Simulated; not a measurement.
# Ti2O4Rh2, r2SCAN +U: a self-consistent calculation at fixed positions

Program: an electronic-structure code (development build), plane waves with its own PAW datasets. The cell is a known structure type with other elements put in, at an estimated volume. It was generated, and needn't be a real material.

## Input

Lengths are in Å, energies in eV and positions fractional. Keys for the starting density, mixing and convergence are left out.

```yaml
crystal:
  lattice:
    - [1.46675888, 2.54050439, 0.0]
    - [4.40027863, -2.54050439, 0.0]
    - [0.0, -1.69366694, 4.90245563]
  atoms:
    - { symbol: Ti, position: [0.0, 0.0, 0.0] }
    - { symbol: Ti, position: [0.5, 0.5, 0.0] }
    - { symbol: O, position: [0.351, 0.883, 0.702] }
    - { symbol: O, position: [0.851, 0.383, 0.702] }
    - { symbol: O, position: [0.149, 0.617, 0.298] }
    - { symbol: O, position: [0.649, 0.117, 0.298] }
    - { symbol: Rh, position: [0.25, 0.25, 0.5] }
    - { symbol: Rh, position: [0.75, 0.75, 0.5] }
kpoints:
  mp_grid: { grid: [6, 4, 4], shift: [0.0, 0.0, 0.0] }
magnetization:
  spin_polarized: true
scf:
  occupations: { method: fermi_dirac, width: 0.0233 }
hamiltonian:
  pseudopotentials: { kind: paw }
  xc: r2scan
  hubbard:
    projectors: all-electron-ortho-atomic
    sites:
      - { species: Rh, l: d, u_eff: 3.15 }
      - { species: Ti, l: d, u_eff: 6.72 }
basis:
  ecutwfc: 500
```

## Result

- Free energy: -20098.8528 eV per cell, -2512.3566 eV per atom (its zero depends on the PAW datasets)
- Energy extrapolated to zero smearing: -20098.8501 eV per cell
- Valence electrons: 82
- k-points at the start of the run: 52 (the crystal's symmetry wasn't imposed)
- Spin: collinear
- Total spin moment of the cell: about 2.0 μB

Electrons near each atom are the smooth valence density's integral over a sphere (radii in Å: Ti 1.40, O 0.95, Rh 1.40). The spheres may overlap, only waves up to 11 Å⁻¹ are summed, and the values aren't ionic charges. The spin moments are the program's own, from other spheres that don't overlap.

| Atom | Electrons | Spin moment, μB |
|---|---|---|
| Ti 1 | 11.05 | -1.41 |
| Ti 2 | 11.41 | 1.89 |
| O 3 | 5.97 | 0.02 |
| O 4 | 5.96 | 0.03 |
| O 5 | 5.96 | 0.03 |
| O 6 | 5.97 | 0.02 |
| Rh 7 | 17.51 | 0.38 |
| Rh 8 | 17.51 | 0.38 |

Long-wave Fourier components of the smooth valence density, as its integral over the cell times exp(-iG·r), in electrons:

| h k l | d, Å | Re | Im |
|---|---|---|---|
| 0 1 0 | 5.007 | -0.22 | 0.00 |
| 0 0 1 | 4.902 | -15.0 | 0.00 |
| 0 1 1 | 3.845 | -0.25 | 0.00 |
| 0 1 -1 | 3.238 | -0.28 | 0.00 |
| 1 0 0 | 2.810 | -0.16 | 0.00 |
| 1 0 -1 | 2.810 | -0.19 | 0.00 |
| 1 -1 -1 | 2.503 | -3.77 | 0.00 |
| 0 2 0 | 2.503 | -3.82 | 0.00 |
| 1 1 0 | 2.503 | -3.81 | 0.00 |
| 0 0 2 | 2.451 | 17.5 | 0.00 |
| 1 -1 0 | 2.401 | 14.8 | 0.00 |
| 0 2 1 | 2.401 | 14.7 | 0.00 |
| 1 1 -1 | 2.401 | 14.8 | 0.00 |
| 0 1 2 | 2.366 | -0.27 | 0.00 |

This state isn't known to be the ground state.
